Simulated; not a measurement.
# Hg10Mn4, a composed functional: a self-consistent calculation at fixed positions

Program: an electronic-structure code (development build), plane waves with its own PAW datasets. The cell is strained, with displaced atoms. It was generated, and needn't be a real material.

## Input

Lengths are in Å, energies in eV and positions fractional. Keys for the starting density, mixing and convergence are left out.

```yaml
crystal:
  lattice:
    - [9.514708, 0.02688, -0.086653]
    - [0.02688, 9.574825, 0.070557]
    - [-0.026624, 0.021678, 2.934223]
  atoms:
    - { symbol: Hg, position: [0.066698, 0.200064, 0.012656] }
    - { symbol: Hg, position: [0.790272, 0.064786, 0.002747] }
    - { symbol: Hg, position: [0.938145, 0.79904, 0.001809] }
    - { symbol: Hg, position: [0.203995, 0.939633, 0.000551] }
    - { symbol: Hg, position: [0.576444, 0.297269, 0.974689] }
    - { symbol: Hg, position: [0.299163, 0.440889, 0.996852] }
    - { symbol: Hg, position: [0.434549, 0.71026, 0.007988] }
    - { symbol: Hg, position: [0.69461, 0.569181, 0.014856] }
    - { symbol: Mn, position: [0.180481, 0.685939, 0.514615] }
    - { symbol: Mn, position: [0.321379, 0.175153, 0.504563] }
    - { symbol: Mn, position: [0.814349, 0.322264, 0.499135] }
    - { symbol: Mn, position: [0.680604, 0.825737, 0.481903] }
    - { symbol: Hg, position: [0.999711, 0.501471, 0.990052] }
    - { symbol: Hg, position: [0.498684, 0.995721, 0.001078] }
kpoints:
  mp_grid: { grid: [2, 2, 6], shift: [0.5, 0.0, 0.0] }
magnetization:
  spin_polarized: false
scf:
  occupations: { method: cold, width: 0.1036 }
  lower_state_search: "off"
hamiltonian:
  pseudopotentials: { kind: paw }
  xc: { exchange: { rpbe: 0.45, slater: 0.55 }, correlation: lyp }
basis:
  ecutwfc: 420
```

## Result

- Free energy: -151346.1423 eV per cell, -10810.4387 eV per atom (its zero depends on the PAW datasets)
- Energy extrapolated to zero smearing: -151346.1309 eV per cell
- Valence electrons: 260
- k-points at the start of the run: 12
- Spin: not polarised

Electrons near each atom are the smooth valence density's integral over a sphere (radii in Å: Hg 1.40, Mn 1.40). The spheres may overlap, only waves up to 11 Å⁻¹ are summed, and the values aren't ionic charges.

| Atom | Electrons |
|---|---|
| Hg 1 | 18.66 |
| Hg 2 | 18.68 |
| Hg 3 | 18.67 |
| Hg 4 | 18.71 |
| Hg 5 | 18.70 |
| Hg 6 | 18.64 |
| Hg 7 | 18.70 |
| Hg 8 | 18.67 |
| Mn 9 | 14.23 |
| Mn 10 | 14.21 |
| Mn 11 | 14.26 |
| Mn 12 | 14.26 |
| Hg 13 | 18.69 |
| Hg 14 | 18.77 |

Long-wave Fourier components of the smooth valence density, as its integral over the cell times exp(-iG·r), in electrons:

| h k l | d, Å | Re | Im |
|---|---|---|---|
| 0 1 0 | 9.574 | 2.68 | 1.85 |
| 1 0 0 | 9.513 | -1.97 | 0.74 |
| 1 1 0 | 6.768 | -5.52 | -1.63 |
| 1 -1 0 | 6.729 | -9.72 | -0.35 |
| 0 2 0 | 4.787 | -7.86 | 0.63 |
| 2 0 0 | 4.757 | -11.4 | -4.14 |
| 1 2 0 | 4.286 | -7.45 | -2.26 |
| 2 1 0 | 4.270 | 1.70 | 3.65 |
| 1 -2 0 | 4.266 | 6.00 | -0.59 |
| 2 -1 0 | 4.250 | -3.50 | -2.91 |
| 2 2 0 | 3.384 | -17.4 | 2.10 |
| 2 -2 0 | 3.364 | -15.1 | 0.43 |
| 0 3 0 | 3.191 | -1.92 | -1.09 |
| 3 0 0 | 3.171 | 6.36 | -1.19 |

This state isn't known to be the ground state.
